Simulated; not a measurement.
# In3Mg3Nd3, r2SCAN: a self-consistent calculation at fixed positions

Program: an electronic-structure code (development build), plane waves with its own PAW datasets. The cell is a known structure type with other elements put in, at an estimated volume. It was generated, and needn't be a real material.

## Input

Lengths are in Å, energies in eV and positions fractional. Keys for the starting density, mixing and convergence are left out.

```yaml
crystal:
  lattice:
    - [3.907174, 6.767421, 0.0]
    - [-3.907174, 6.767421, 0.0]
    - [0.0, 0.0, 4.734378]
  atoms:
    - { symbol: In, position: [0.6667, 0.6666, 0.5] }
    - { symbol: In, position: [0.3333, 0.3334, 0.5] }
    - { symbol: Mg, position: [0.7558, 0.2442, 0.5] }
    - { symbol: Mg, position: [0.2442, 0.0, 0.5] }
    - { symbol: Mg, position: [0.0, 0.7558, 0.5] }
    - { symbol: In, position: [0.0, 0.0, 0.0] }
    - { symbol: Nd, position: [0.42356, 0.57644, 0.0] }
    - { symbol: Nd, position: [0.57644, 0.0, 0.0] }
    - { symbol: Nd, position: [0.0, 0.42356, 0.0] }
kpoints:
  mp_grid: { grid: [3, 3, 4], shift: [0.0, 0.0, 0.5] }
magnetization:
  spin_polarized: false
scf:
  occupations: { method: fermi_dirac, width: 0.0606 }
  lower_state_search: standard
hamiltonian:
  pseudopotentials: { kind: paw }
  xc: r2scan
basis:
  ecutwfc: 500
```

## Result

- Free energy: -44645.5742 eV per cell, -4960.6194 eV per atom (its zero depends on the PAW datasets)
- Energy extrapolated to zero smearing: -44645.2553 eV per cell
- Valence electrons: 111
- k-points at the start of the run: 18 (the crystal's symmetry wasn't imposed)
- Spin: not polarised

Electrons near each atom are the smooth valence density's integral over a sphere (radii in Å: In 1.40, Mg 1.40, Nd 1.40). The spheres may overlap, only waves up to 11 Å⁻¹ are summed, and the values aren't ionic charges.

| Atom | Electrons |
|---|---|
| In 1 | 11.61 |
| In 2 | 11.61 |
| Mg 3 | 8.87 |
| Mg 4 | 8.87 |
| Mg 5 | 8.87 |
| In 6 | 11.57 |
| Nd 7 | 11.45 |
| Nd 8 | 11.46 |
| Nd 9 | 11.45 |

Long-wave Fourier components of the smooth valence density, as its integral over the cell times exp(-iG·r), in electrons:

| h k l | d, Å | Re | Im |
|---|---|---|---|
| 0 1 0 | 6.767 | 0.67 | 0.00 |
| 1 0 0 | 6.767 | 0.68 | 0.00 |
| 1 1 0 | 6.767 | 0.68 | 0.00 |
| 0 0 1 | 4.734 | -5.88 | 0.00 |
| 1 -1 0 | 3.907 | 10.4 | -0.27 |
| 1 2 0 | 3.907 | 10.4 | -0.27 |
| 2 1 0 | 3.907 | 10.4 | 0.26 |
| 0 1 1 | 3.879 | 3.45 | -0.01 |
| 0 1 -1 | 3.879 | 3.45 | 0.01 |
| 1 0 1 | 3.879 | 3.44 | 0.00 |
| 1 0 -1 | 3.879 | 3.45 | 0.00 |
| 1 1 1 | 3.879 | 3.44 | 0.00 |
| 1 1 -1 | 3.879 | 3.45 | 0.00 |
| 0 2 0 | 3.384 | 8.52 | 0.00 |

This state isn't known to be the ground state.
